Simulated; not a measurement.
# PdO2Ag2, r2SCAN with spin-orbit coupling: a self-consistent calculation at fixed positions

Program: an electronic-structure code (development build), plane waves with its own PAW datasets. The cell is strained, with displaced atoms. It was generated, and needn't be a real material.

## Input

Lengths are in Å, energies in eV and positions fractional. Keys for the starting density, mixing and convergence are left out.

```yaml
crystal:
  lattice:
    - [-0.040314, 2.93226, 0.09643]
    - [4.48458, -0.06105, 0.008365]
    - [2.213046, 1.276958, -4.912776]
  atoms:
    - { symbol: Pd, position: [0.971162, 0.971211, 0.016109], spin: 1, spin_axis: [0.39965, 0.2306, -0.88719] }
    - { symbol: O, position: [0.399235, 0.851014, 0.211367] }
    - { symbol: O, position: [0.637796, 0.097802, 0.717448] }
    - { symbol: Ag, position: [0.453733, 0.377564, 0.311461] }
    - { symbol: Ag, position: [0.606687, 0.670864, 0.6993] }
kpoints:
  mp_grid: { grid: [6, 5, 4], shift: [0.0, 0.5, 0.0] }
magnetization:
  noncollinear: true
  spin_orbit: true
scf:
  occupations: { method: fermi_dirac }
hamiltonian:
  pseudopotentials: { kind: paw_fr }
  xc: r2scan
basis:
  ecutwfc: 500
```

## Result

- Free energy: -23301.5806 eV per cell, -4660.3161 eV per atom (its zero depends on the PAW datasets)
- Energy extrapolated to zero smearing: -23301.5732 eV per cell
- Valence electrons: 68
- k-points at the start of the run: 120
- Spin: spinor wavefunctions, with every site's spin moment under 0.01 μB

Electrons near each atom are the smooth valence density's integral over a sphere (radii in Å: Pd 1.40, O 0.95, Ag 1.40). The spheres may overlap, only waves up to 11 Å⁻¹ are summed, and the values aren't ionic charges.

| Atom | Electrons |
|---|---|
| Pd 1 | 18.53 |
| O 2 | 6.01 |
| O 3 | 5.72 |
| Ag 4 | 18.19 |
| Ag 5 | 18.18 |

Long-wave Fourier components of the smooth valence density, as its integral over the cell times exp(-iG·r), in electrons:

| h k l | d, Å | Re | Im |
|---|---|---|---|
| 0 0 1 | 4.957 | 4.07 | -1.08 |
| 0 1 0 | 4.093 | 2.91 | 6.40 |
| 0 1 1 | 4.077 | 4.68 | 6.83 |
| 1 0 0 | 2.858 | -16.4 | 6.80 |
| 1 0 1 | 2.759 | 2.10 | 0.99 |
| 0 1 -1 | 2.667 | 26.3 | 0.63 |
| 0 1 2 | 2.654 | 27.6 | -8.31 |
| 1 -1 0 | 2.482 | 21.9 | 1.37 |
| 0 0 2 | 2.479 | -13.8 | -4.18 |
| 1 1 1 | 2.421 | 18.9 | -6.24 |
| 1 -1 -1 | 2.268 | 10.3 | 0.98 |
| 1 0 -1 | 2.265 | 27.3 | -1.39 |
| 0 2 1 | 2.242 | 32.6 | -0.77 |
| 1 1 0 | 2.225 | 10.9 | 1.89 |

This state isn't known to be the ground state.
